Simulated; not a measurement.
# Ni2SrSb2, BLYP with spin-orbit coupling: a self-consistent calculation at fixed positions

Program: an electronic-structure code (development build), plane waves with its own PAW datasets. The cell matches entry 1538260 of the Crystallography Open Database, at 0.994 times its volume per atom.

## Input

Lengths are in Å, energies in eV and positions fractional. Keys for the starting density, mixing and convergence are left out.

```yaml
crystal:
  lattice:
    - [0.0, 4.4111, 0.0]
    - [4.4111, 0.0, 0.0]
    - [2.20555, 2.20555, -5.328749]
  atoms:
    - { symbol: Ni, position: [0.75, 0.25, 0.5], spin: 2, spin_axis: [0.3572, 0.3572, -0.86302] }
    - { symbol: Ni, position: [0.25, 0.75, 0.5], spin: 2, spin_axis: [0.3572, 0.3572, -0.86302] }
    - { symbol: Sr, position: [0.0, 0.0, 0.0] }
    - { symbol: Sb, position: [0.375, 0.375, 0.25] }
    - { symbol: Sb, position: [0.625, 0.625, 0.75] }
kpoints:
  mp_grid: { grid: [5, 5, 4], shift: [0.5, 0.5, 0.0] }
magnetization:
  noncollinear: true
  spin_orbit: true
scf:
  occupations: { method: cold, width: 0.2803 }
hamiltonian:
  pseudopotentials: { kind: paw_fr }
  xc: blyp
basis:
  ecutwfc: 420
```

## Result

- Free energy: -28263.7268 eV per cell, -5652.7454 eV per atom (its zero depends on the PAW datasets)
- Energy extrapolated to zero smearing: -28263.7543 eV per cell
- Valence electrons: 76
- k-points at the start of the run: 33
- Spin: spinor wavefunctions, with every site's spin moment under 0.01 μB

Electrons near each atom are the smooth valence density's integral over a sphere (radii in Å: Ni 1.38, Sr 1.40, Sb 1.40). The spheres may overlap, only waves up to 11 Å⁻¹ are summed, and the values aren't ionic charges.

| Atom | Electrons |
|---|---|
| Ni 1 | 17.69 |
| Ni 2 | 17.69 |
| Sr 3 | 8.08 |
| Sb 4 | 13.41 |
| Sb 5 | 13.41 |

Long-wave Fourier components of the smooth valence density, as the integral over the cell of the density times exp(-iG·r), in electrons:

| h k l | d, Å | Re | Im |
|---|---|---|---|
| 0 0 1 | 5.329 | -25.3 | 0.00 |
| 0 1 0 | 4.076 | -9.30 | 0.00 |
| 1 0 0 | 4.076 | -9.30 | 0.00 |
| 0 1 1 | 4.076 | -9.30 | 0.00 |
| 1 0 1 | 4.076 | -9.30 | 0.00 |
| 1 1 1 | 3.119 | -4.70 | 0.00 |
| 1 -1 0 | 3.119 | -4.70 | 0.00 |
| 0 1 2 | 2.767 | 15.9 | 0.00 |
| 0 1 -1 | 2.767 | 15.9 | 0.00 |
| 1 0 2 | 2.767 | 15.9 | 0.00 |
| 1 0 -1 | 2.767 | 15.9 | 0.00 |
| 1 1 0 | 2.692 | 29.9 | 0.00 |
| 1 1 2 | 2.692 | 29.9 | 0.00 |
| 1 -1 1 | 2.692 | 29.9 | 0.00 |

This state isn't known to be the ground state.
